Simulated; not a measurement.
# H12Rh4, r2SCAN: a self-consistent calculation at fixed positions

Program: an electronic-structure code (development build), plane waves with its own PAW datasets. The cell is a known structure type with other elements put in, at an estimated volume. It was generated, and needn't be a real material.

## Input

Lengths are in Å, energies in eV and positions fractional. Keys for the starting density, mixing and convergence are left out.

```yaml
crystal:
  lattice:
    - [4.97378329, 0.0, 0.0]
    - [0.0, 4.97378329, 0.0]
    - [0.0, 0.0, 5.16147491]
  atoms:
    - { symbol: H, position: [0.0, 0.5, 0.0] }
    - { symbol: H, position: [0.0, 0.5, 0.5] }
    - { symbol: H, position: [0.5, 0.0, 0.5] }
    - { symbol: H, position: [0.5, 0.0, 0.0] }
    - { symbol: Rh, position: [0.34999, 0.34999, 0.0] }
    - { symbol: Rh, position: [0.15001, 0.84999, 0.5] }
    - { symbol: Rh, position: [0.65001, 0.65001, 0.0] }
    - { symbol: Rh, position: [0.84999, 0.15001, 0.5] }
    - { symbol: H, position: [0.15459, 0.15459, 0.25514] }
    - { symbol: H, position: [0.34541, 0.65459, 0.75514] }
    - { symbol: H, position: [0.84541, 0.84541, 0.25514] }
    - { symbol: H, position: [0.65459, 0.34541, 0.75514] }
    - { symbol: H, position: [0.65459, 0.34541, 0.24486] }
    - { symbol: H, position: [0.84541, 0.84541, 0.74486] }
    - { symbol: H, position: [0.34541, 0.65459, 0.24486] }
    - { symbol: H, position: [0.15459, 0.15459, 0.74486] }
kpoints:
  mp_grid: { grid: [4, 4, 4], shift: [0.0, 0.0, 0.0] }
magnetization:
  spin_polarized: false
scf:
  occupations: { method: gaussian, width: 0.0287 }
  lower_state_search: "off"
hamiltonian:
  pseudopotentials: { kind: paw }
  xc: r2scan
basis:
  ecutwfc: 500
```

## Result

- Free energy: -25842.2136 eV per cell, -1615.1384 eV per atom (its zero depends on the PAW datasets)
- Energy extrapolated to zero smearing: -25842.2120 eV per cell
- Valence electrons: 80
- k-points at the start of the run: 18
- Spin: not polarised

Electrons near each atom are the smooth valence density's integral over a sphere (radii in Å: H 0.66, Rh 1.40). The spheres may overlap, only waves up to 11 Å⁻¹ are summed, and the values aren't ionic charges.

| Atom | Electrons |
|---|---|
| H 1 | 0.58 |
| H 2 | 0.58 |
| H 3 | 0.58 |
| H 4 | 0.58 |
| Rh 5 | 16.67 |
| Rh 6 | 16.67 |
| Rh 7 | 16.67 |
| Rh 8 | 16.67 |
| H 9 | 0.61 |
| H 10 | 0.61 |
| H 11 | 0.61 |
| H 12 | 0.61 |
| H 13 | 0.61 |
| H 14 | 0.61 |
| H 15 | 0.61 |
| H 16 | 0.61 |

Long-wave Fourier components of the smooth valence density, as its integral over the cell times exp(-iG·r), in electrons:

| h k l | d, Å | Re | Im |
|---|---|---|---|
| 0 1 1 | 3.582 | -28.5 | 0.00 |
| 0 1 -1 | 3.582 | -28.5 | 0.00 |
| 1 0 1 | 3.582 | -28.5 | 0.00 |
| 1 0 -1 | 3.582 | -28.5 | 0.00 |
| 1 1 0 | 3.517 | 15.5 | 0.00 |
| 1 -1 0 | 3.517 | 15.5 | 0.00 |
| 1 1 1 | 2.906 | -26.9 | 0.00 |
| 1 1 -1 | 2.906 | -26.9 | 0.00 |
| 1 -1 1 | 2.906 | 26.9 | 0.00 |
| 1 -1 -1 | 2.906 | 26.9 | 0.00 |
| 0 0 2 | 2.581 | 34.6 | 0.00 |
| 0 2 0 | 2.487 | -10.3 | 0.00 |
| 2 0 0 | 2.487 | -10.3 | 0.00 |
| 1 2 0 | 2.224 | 21.3 | 0.00 |

This state isn't known to be the ground state.
